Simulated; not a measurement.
# Tl3Ce3Mg3, r2SCAN: a self-consistent calculation at fixed positions

Program: an electronic-structure code (development build), plane waves with its own PAW datasets. The cell is a known structure type with other elements put in, at an estimated volume. It was generated, and needn't be a real material.

## Input

Lengths are in Å, energies in eV and positions fractional. Keys for the starting density, mixing and convergence are left out.

```yaml
crystal:
  lattice:
    - [3.79232074, 6.56849198, 0.0]
    - [-3.79232074, 6.56849198, 0.0]
    - [0.0, 0.0, 4.64729886]
  atoms:
    - { symbol: Tl, position: [0.3333, 0.3334, 0.5] }
    - { symbol: Tl, position: [0.6667, 0.6666, 0.5] }
    - { symbol: Ce, position: [0.5712, 0.4288, 0.0] }
    - { symbol: Ce, position: [0.4288, 0.0, 0.0] }
    - { symbol: Ce, position: [0.0, 0.5712, 0.0] }
    - { symbol: Tl, position: [0.0, 0.0, 0.0] }
    - { symbol: Mg, position: [0.2442, 0.7558, 0.5] }
    - { symbol: Mg, position: [0.7558, 0.0, 0.5] }
    - { symbol: Mg, position: [0.0, 0.2442, 0.5] }
kpoints:
  mp_grid: { grid: [3, 3, 4], shift: [0.0, 0.0, 0.5] }
magnetization:
  spin_polarized: false
scf:
  occupations: { method: fermi_dirac }
  lower_state_search: standard
hamiltonian:
  pseudopotentials: { kind: paw }
  xc: r2scan
basis:
  ecutwfc: 500
```

## Result

- Free energy: -59926.5541 eV per cell, -6658.5060 eV per atom (its zero depends on the PAW datasets)
- Energy extrapolated to zero smearing: -59926.1533 eV per cell
- Valence electrons: 105
- k-points at the start of the run: 8
- Spin: not polarised

Electrons near each atom are the smooth valence density's integral over a sphere (radii in Å: Tl 1.40, Ce 1.40, Mg 1.40). The spheres may overlap, only waves up to 11 Å⁻¹ are summed, and the values aren't ionic charges.

| Atom | Electrons |
|---|---|
| Tl 1 | 11.58 |
| Tl 2 | 11.58 |
| Ce 3 | 9.28 |
| Ce 4 | 9.28 |
| Ce 5 | 9.28 |
| Tl 6 | 11.51 |
| Mg 7 | 8.96 |
| Mg 8 | 8.96 |
| Mg 9 | 8.96 |

Long-wave Fourier components of the smooth valence density, as its integral over the cell times exp(-iG·r), in electrons:

| h k l | d, Å | Re | Im |
|---|---|---|---|
| 0 1 0 | 6.569 | 1.99 | 0.00 |
| 1 0 0 | 6.569 | 2.01 | 0.00 |
| 1 1 0 | 6.569 | 2.01 | 0.00 |
| 0 0 1 | 4.647 | -11.8 | 0.00 |
| 0 1 1 | 3.794 | 3.84 | 0.00 |
| 0 1 -1 | 3.794 | 3.84 | 0.00 |
| 1 0 1 | 3.794 | 3.83 | 0.00 |
| 1 0 -1 | 3.794 | 3.83 | 0.00 |
| 1 1 1 | 3.794 | 3.83 | 0.00 |
| 1 1 -1 | 3.794 | 3.83 | 0.00 |
| 1 -1 0 | 3.792 | 11.4 | 4.65 |
| 1 2 0 | 3.792 | 11.4 | 4.65 |
| 2 1 0 | 3.792 | 11.4 | -4.65 |
| 0 2 0 | 3.284 | 4.30 | 0.00 |

This state isn't known to be the ground state.
